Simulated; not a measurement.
# SePd, PBE +U with spin-orbit coupling: a self-consistent calculation at fixed positions

Program: an electronic-structure code (development build), plane waves with its own PAW datasets. The cell is a known structure type with other elements put in, at an estimated volume. It was generated, and needn't be a real material.

## Input

Lengths are in Å, energies in eV and positions fractional. Keys for the starting density, mixing and convergence are left out.

```yaml
crystal:
  lattice:
    - [0.0, 2.663476, 2.663476]
    - [2.663476, 0.0, 2.663476]
    - [2.663476, 2.663476, 0.0]
  atoms:
    - { symbol: Se, position: [0.5, 0.5, 0.5] }
    - { symbol: Pd, position: [0.0, 0.0, 0.0], spin: 1, spin_axis: [0.70711, 0.70711, 0.0] }
kpoints:
  mp_grid: { grid: [6, 6, 6], shift: [0.0, 0.0, 0.0] }
magnetization:
  noncollinear: true
  spin_orbit: true
scf:
  occupations: { method: cold, width: 0.0979 }
hamiltonian:
  pseudopotentials: { kind: paw_fr }
  xc: pbe
  hubbard:
    projectors: all-electron-ortho-atomic
    sites: [{ species: Pd, l: d, u: 2.27, j: 0.92 }]
basis:
  ecutwfc: 420
```

## Result

- Free energy: -12444.0838 eV per cell, -6222.0419 eV per atom (its zero depends on the PAW datasets)
- Energy extrapolated to zero smearing: -12444.0824 eV per cell
- Valence electrons: 34
- k-points at the start of the run: 46
- Spin: spinor wavefunctions, with every site's spin moment under 0.01 μB

Electrons near each atom are the smooth valence density's integral over a sphere (radii in Å: Se 1.40, Pd 1.40). The spheres may overlap, only waves up to 11 Å⁻¹ are summed, and the values aren't ionic charges.

| Atom | Electrons |
|---|---|
| Se 1 | 15.00 |
| Pd 2 | 17.24 |

Eigenvalues of the Hubbard occupation matrices (spin and orbital together):

- Pd 2 4d: 0.82 0.82 0.82 0.82 0.99 0.99 0.99 0.99 0.99 0.99

Long-wave Fourier components of the smooth valence density, as the integral over the cell of the density times exp(-iG·r), in electrons:

| h k l | d, Å | Re | Im |
|---|---|---|---|
| 0 0 1 | 3.075 | 0.88 | 0.00 |
| 0 1 0 | 3.075 | 0.88 | 0.00 |
| 1 0 0 | 3.075 | 0.88 | 0.00 |
| 1 1 1 | 3.075 | 0.88 | 0.00 |
| 0 1 1 | 2.663 | 20.4 | 0.00 |
| 1 0 1 | 2.663 | 20.4 | 0.00 |
| 1 1 0 | 2.663 | 20.4 | 0.00 |
| 0 1 -1 | 1.883 | 14.1 | 0.00 |
| 1 0 -1 | 1.883 | 14.1 | 0.00 |
| 1 1 2 | 1.883 | 14.1 | 0.00 |
| 1 2 1 | 1.883 | 14.1 | 0.00 |
| 1 -1 0 | 1.883 | 14.1 | 0.00 |
| 2 1 1 | 1.883 | 14.1 | 0.00 |
| 0 1 2 | 1.606 | -1.15 | 0.00 |

This state isn't known to be the ground state.
